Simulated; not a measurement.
# Zn5Tl4, revPBE: a self-consistent calculation at fixed positions

Program: an electronic-structure code (development build), plane waves with its own PAW datasets. The cell is a known structure type with other elements put in, at an estimated volume, with no exact symmetry. It was generated, and needn't be a real material.

## Input

Lengths are in Å, energies in eV and positions fractional. Keys for the starting density, mixing and convergence are left out.

```yaml
crystal:
  lattice:
    - [-0.10363692, -0.05097561, 3.80350635]
    - [4.98328397, -5.26568564, 1.82898311]
    - [5.32675431, 5.50551906, -2.1154001]
  atoms:
    - { symbol: Zn, position: [0.386407, 0.018773, 0.67975] }
    - { symbol: Zn, position: [0.34199, 0.374221, 0.996348] }
    - { symbol: Zn, position: [0.676186, 0.012851, 0.356664] }
    - { symbol: Zn, position: [0.668078, 0.65715, 0.996523] }
    - { symbol: Tl, position: [0.97922, 0.343766, 0.369766] }
    - { symbol: Tl, position: [0.419697, 0.631991, 0.37475] }
    - { symbol: Tl, position: [0.992596, 0.687525, 0.626529] }
    - { symbol: Tl, position: [0.643941, 0.335781, 0.659161] }
    - { symbol: Zn, position: [0.911783, 0.027003, 0.974054] }
kpoints:
  mp_grid: { grid: [5, 3, 3], shift: [0.5, 0.5, 0.5] }
magnetization:
  spin_polarized: false
scf:
  occupations: { method: fermi_dirac }
  lower_state_search: "off"
hamiltonian:
  pseudopotentials: { kind: paw }
  xc: revpbe
basis:
  ecutwfc: 420
```

## Result

- Free energy: -62428.6203 eV per cell, -6936.5134 eV per atom (its zero depends on the PAW datasets)
- Energy extrapolated to zero smearing: -62428.5524 eV per cell
- Valence electrons: 112
- k-points at the start of the run: 23
- Spin: not polarised

Electrons near each atom are the smooth valence density's integral over a sphere (radii in Å: Zn 1.40, Tl 1.40). The spheres may overlap, only waves up to 11 Å⁻¹ are summed, and the values aren't ionic charges.

| Atom | Electrons |
|---|---|
| Zn 1 | 11.05 |
| Zn 2 | 10.94 |
| Zn 3 | 10.93 |
| Zn 4 | 10.91 |
| Tl 5 | 11.47 |
| Tl 6 | 11.52 |
| Tl 7 | 11.48 |
| Tl 8 | 11.40 |
| Zn 9 | 10.90 |

Long-wave Fourier components of the smooth valence density, as its integral over the cell times exp(-iG·r), in electrons:

| h k l | d, Å | Re | Im |
|---|---|---|---|
| 0 0 1 | 7.591 | -8.71 | 5.02 |
| 0 1 0 | 7.260 | -5.20 | -3.03 |
| 0 1 -1 | 5.355 | 0.13 | -5.26 |
| 0 1 1 | 5.145 | 0.99 | 3.64 |
| 0 0 2 | 3.796 | 15.3 | 6.52 |
| 0 2 0 | 3.630 | 9.49 | -5.15 |
| 1 0 -1 | 3.628 | -3.17 | 2.16 |
| 1 1 -1 | 3.608 | 5.35 | 3.70 |
| 1 0 0 | 3.552 | -8.73 | 11.2 |
| 1 1 0 | 3.502 | 0.04 | 6.08 |
| 0 1 -2 | 3.420 | -10.8 | 2.40 |
| 0 2 -1 | 3.327 | 4.62 | 2.33 |
| 0 1 2 | 3.310 | -6.33 | 4.70 |
| 0 2 1 | 3.225 | 2.83 | -1.72 |

This state isn't known to be the ground state.
